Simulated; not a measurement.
# Ba2Ni2P2F2, r2SCAN: a self-consistent calculation at fixed positions

Program: an electronic-structure code (development build), plane waves with its own PAW datasets. The cell is a known structure type with other elements put in, at an estimated volume. It was generated, and needn't be a real material.

## Input

Lengths are in Å, energies in eV and positions fractional. Keys for the starting density, mixing and convergence are left out.

```yaml
crystal:
  lattice:
    - [4.11474943, 0.0, 0.0]
    - [0.0, 4.11474943, 0.0]
    - [0.0, 0.0, 9.35727446]
  atoms:
    - { symbol: Ba, position: [0.25, 0.25, 0.33343], spin: 0.0 }
    - { symbol: Ba, position: [0.75, 0.75, 0.66657], spin: 0.0 }
    - { symbol: Ni, position: [0.25, 0.75, 0.0], spin: 2.0 }
    - { symbol: Ni, position: [0.75, 0.25, 0.0], spin: -2.0 }
    - { symbol: P, position: [0.75, 0.75, 0.1444], spin: 0.0 }
    - { symbol: P, position: [0.25, 0.25, 0.8556], spin: 0.0 }
    - { symbol: F, position: [0.25, 0.75, 0.5], spin: 0.0 }
    - { symbol: F, position: [0.75, 0.25, 0.5], spin: 0.0 }
kpoints:
  mp_grid: { grid: [5, 5, 2], shift: [0.0, 0.0, 0.5] }
magnetization:
  spin_polarized: true
scf:
  occupations: { method: fermi_dirac }
hamiltonian:
  pseudopotentials: { kind: paw }
  xc: r2scan
basis:
  ecutwfc: 500
```

## Result

- Free energy: -26767.1947 eV per cell, -3345.8993 eV per atom (its zero depends on the PAW datasets)
- Energy extrapolated to zero smearing: -26767.1071 eV per cell
- Valence electrons: 80
- k-points at the start of the run: 6
- Spin: collinear, with every site's spin moment under 0.01 μB

Electrons near each atom are the smooth valence density's integral over a sphere (radii in Å: Ba 1.40, Ni 1.38, P 1.39, F 0.96). The spheres may overlap, only waves up to 11 Å⁻¹ are summed, and the values aren't ionic charges.

| Atom | Electrons |
|---|---|
| Ba 1 | 7.40 |
| Ba 2 | 7.40 |
| Ni 3 | 17.46 |
| Ni 4 | 17.46 |
| P 5 | 4.46 |
| P 6 | 4.46 |
| F 7 | 6.75 |
| F 8 | 6.75 |

Long-wave Fourier components of the smooth valence density, as its integral over the cell times exp(-iG·r), in electrons:

| h k l | d, Å | Re | Im |
|---|---|---|---|
| 0 0 1 | 9.357 | 18.0 | 0.00 |
| 0 0 2 | 4.679 | 36.8 | 0.00 |
| 0 1 1 | 3.767 | -4.21 | 0.00 |
| 0 1 -1 | 3.767 | 4.21 | 0.00 |
| 1 0 1 | 3.767 | -4.21 | 0.00 |
| 1 0 -1 | 3.767 | 4.21 | 0.00 |
| 0 0 3 | 3.119 | 20.1 | 0.00 |
| 0 1 2 | 3.090 | 9.91 | 0.00 |
| 0 1 -2 | 3.090 | -9.91 | 0.00 |
| 1 0 2 | 3.090 | 9.91 | 0.00 |
| 1 0 -2 | 3.090 | -9.91 | 0.00 |
| 1 1 0 | 2.910 | 27.9 | 0.00 |
| 1 -1 0 | 2.910 | -27.9 | 0.00 |
| 1 1 1 | 2.778 | 16.7 | 0.00 |

This state isn't known to be the ground state.
